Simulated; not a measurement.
# B4Sc4, a composed functional: a self-consistent calculation at fixed positions

Program: an electronic-structure code (development build), plane waves with its own PAW datasets. The cell is a known structure type with other elements put in, then strained and with its atoms displaced. It was generated, and needn't be a real material.

## Input

Lengths are in Å, energies in eV and positions fractional. Keys for the starting density, mixing and convergence are left out.

```yaml
crystal:
  lattice:
    - [6.708643, 0.035858, 0.021616]
    - [0.017639, 3.301293, 0.014188]
    - [0.015705, 0.020956, 4.965786]
  atoms:
    - { symbol: B, position: [0.039767, 0.234892, 0.645029] }
    - { symbol: B, position: [0.45807, 0.79812, 0.063803] }
    - { symbol: B, position: [0.542793, 0.272877, 0.893538] }
    - { symbol: B, position: [0.957407, 0.748229, 0.313107] }
    - { symbol: Sc, position: [0.187869, 0.266341, 0.159773] }
    - { symbol: Sc, position: [0.289419, 0.742239, 0.640058] }
    - { symbol: Sc, position: [0.700285, 0.262913, 0.398536] }
    - { symbol: Sc, position: [0.895123, 0.713994, 0.831737] }
kpoints:
  mp_grid: { grid: [3, 5, 4], shift: [0.0, 0.5, 0.0] }
magnetization:
  spin_polarized: false
scf:
  occupations: { method: fermi_dirac }
  lower_state_search: "off"
hamiltonian:
  pseudopotentials: { kind: paw }
  xc: { exchange: { pbe: 0.62, rpw86: 0.38 }, correlation: lda }
basis:
  ecutwfc: 420
```

## Result

- Free energy: -9305.4024 eV per cell, -1163.1753 eV per atom (its zero depends on the PAW datasets)
- Energy extrapolated to zero smearing: -9305.3042 eV per cell
- Valence electrons: 56
- k-points at the start of the run: 31
- Spin: not polarised

Electrons near each atom are the smooth valence density's integral over a sphere (radii in Å: B 1.15, Sc 1.40). The spheres may overlap, only waves up to 11 Å⁻¹ are summed, and the values aren't ionic charges.

| Atom | Electrons |
|---|---|
| B 1 | 3.04 |
| B 2 | 2.80 |
| B 3 | 2.74 |
| B 4 | 2.79 |
| Sc 5 | 9.83 |
| Sc 6 | 9.83 |
| Sc 7 | 9.64 |
| Sc 8 | 10.04 |

Long-wave Fourier components of the smooth valence density, as its integral over the cell times exp(-iG·r), in electrons:

| h k l | d, Å | Re | Im |
|---|---|---|---|
| 1 0 0 | 6.708 | 6.06 | -3.14 |
| 0 0 1 | 4.966 | -1.91 | 2.06 |
| 1 0 1 | 4.003 | 2.80 | -0.50 |
| 1 0 -1 | 3.979 | 2.10 | -4.79 |
| 2 0 0 | 3.354 | -9.08 | 1.22 |
| 0 1 0 | 3.301 | -2.72 | -0.21 |
| 1 1 0 | 2.974 | 1.33 | 2.20 |
| 1 -1 0 | 2.950 | -3.82 | -3.57 |
| 2 0 1 | 2.788 | -4.65 | 5.79 |
| 2 0 -1 | 2.771 | 17.5 | -2.09 |
| 0 1 1 | 2.760 | -14.6 | 0.41 |
| 0 1 -1 | 2.738 | 14.0 | 1.92 |
| 1 1 1 | 2.563 | -14.1 | 2.85 |
| 1 -1 -1 | 2.541 | 6.90 | 2.28 |

This state isn't known to be the ground state.
